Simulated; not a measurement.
# Pd4Sb4Se4, r2SCAN: a self-consistent calculation at fixed positions

Program: an electronic-structure code (development build), plane waves with its own PAW datasets. The cell matches entry 9004907 of the Crystallography Open Database, at 1.028 times its volume per atom.

## Input

Lengths are in Å, energies in eV and positions fractional. Keys for the starting density, mixing and convergence are left out.

```yaml
crystal:
  lattice:
    - [6.376197, 0.0, 0.0]
    - [0.0, 6.376197, 0.0]
    - [0.0, 0.0, 6.376197]
  atoms:
    - { symbol: Pd, position: [0.2539, 0.7461, 0.2461] }
    - { symbol: Pd, position: [0.2461, 0.2539, 0.7461] }
    - { symbol: Pd, position: [0.7539, 0.7539, 0.7539] }
    - { symbol: Pd, position: [0.7461, 0.2461, 0.2539] }
    - { symbol: Sb, position: [0.12677, 0.12677, 0.12677] }
    - { symbol: Sb, position: [0.37323, 0.87323, 0.62677] }
    - { symbol: Sb, position: [0.62677, 0.37323, 0.87323] }
    - { symbol: Sb, position: [0.87323, 0.62677, 0.37323] }
    - { symbol: Se, position: [0.63232, 0.86768, 0.13232] }
    - { symbol: Se, position: [0.86768, 0.13232, 0.63232] }
    - { symbol: Se, position: [0.13232, 0.63232, 0.86768] }
    - { symbol: Se, position: [0.36768, 0.36768, 0.36768] }
kpoints:
  mp_grid: { grid: [3, 3, 3], shift: [0.5, 0.5, 0.5] }
magnetization:
  spin_polarized: false
scf:
  occupations: { method: fermi_dirac }
  lower_state_search: "off"
hamiltonian:
  pseudopotentials: { kind: paw }
  xc: r2scan
basis:
  ecutwfc: 500
```

## Result

- Free energy: -75857.3435 eV per cell, -6321.4453 eV per atom (its zero depends on the PAW datasets)
- Energy extrapolated to zero smearing: -75857.2348 eV per cell
- Valence electrons: 196
- k-points at the start of the run: 4
- Spin: not polarised

Electrons near each atom are the smooth valence density's integral over a sphere (radii in Å: Pd 1.40, Sb 1.40, Se 1.40). The spheres may overlap, only waves up to 11 Å⁻¹ are summed, and the values aren't ionic charges.

| Atom | Electrons |
|---|---|
| Pd 1 | 17.42 |
| Pd 2 | 17.42 |
| Pd 3 | 17.42 |
| Pd 4 | 17.42 |
| Sb 5 | 13.04 |
| Sb 6 | 13.04 |
| Sb 7 | 13.04 |
| Sb 8 | 13.04 |
| Se 9 | 15.02 |
| Se 10 | 15.02 |
| Se 11 | 15.02 |
| Se 12 | 15.02 |

Long-wave Fourier components of the smooth valence density, as its integral over the cell times exp(-iG·r), in electrons:

| h k l | d, Å | Re | Im |
|---|---|---|---|
| 0 1 1 | 4.509 | 0.00 | 4.86 |
| 0 1 -1 | 4.509 | 0.00 | 4.86 |
| 1 0 1 | 4.509 | 0.00 | 4.86 |
| 1 0 -1 | 4.509 | 0.00 | -4.86 |
| 1 1 0 | 4.509 | 0.00 | 4.86 |
| 1 -1 0 | 4.509 | 0.00 | 4.86 |
| 1 1 1 | 3.681 | -0.92 | -18.8 |
| 1 1 -1 | 3.681 | -0.92 | 18.8 |
| 1 -1 1 | 3.681 | -0.92 | 18.8 |
| 1 -1 -1 | 3.681 | -0.92 | -18.8 |
| 0 0 2 | 3.188 | -53.7 | 0.00 |
| 0 2 0 | 3.188 | -53.7 | 0.00 |
| 2 0 0 | 3.188 | -53.7 | 0.00 |
| 0 1 2 | 2.852 | 0.00 | -51.8 |

This state isn't known to be the ground state.
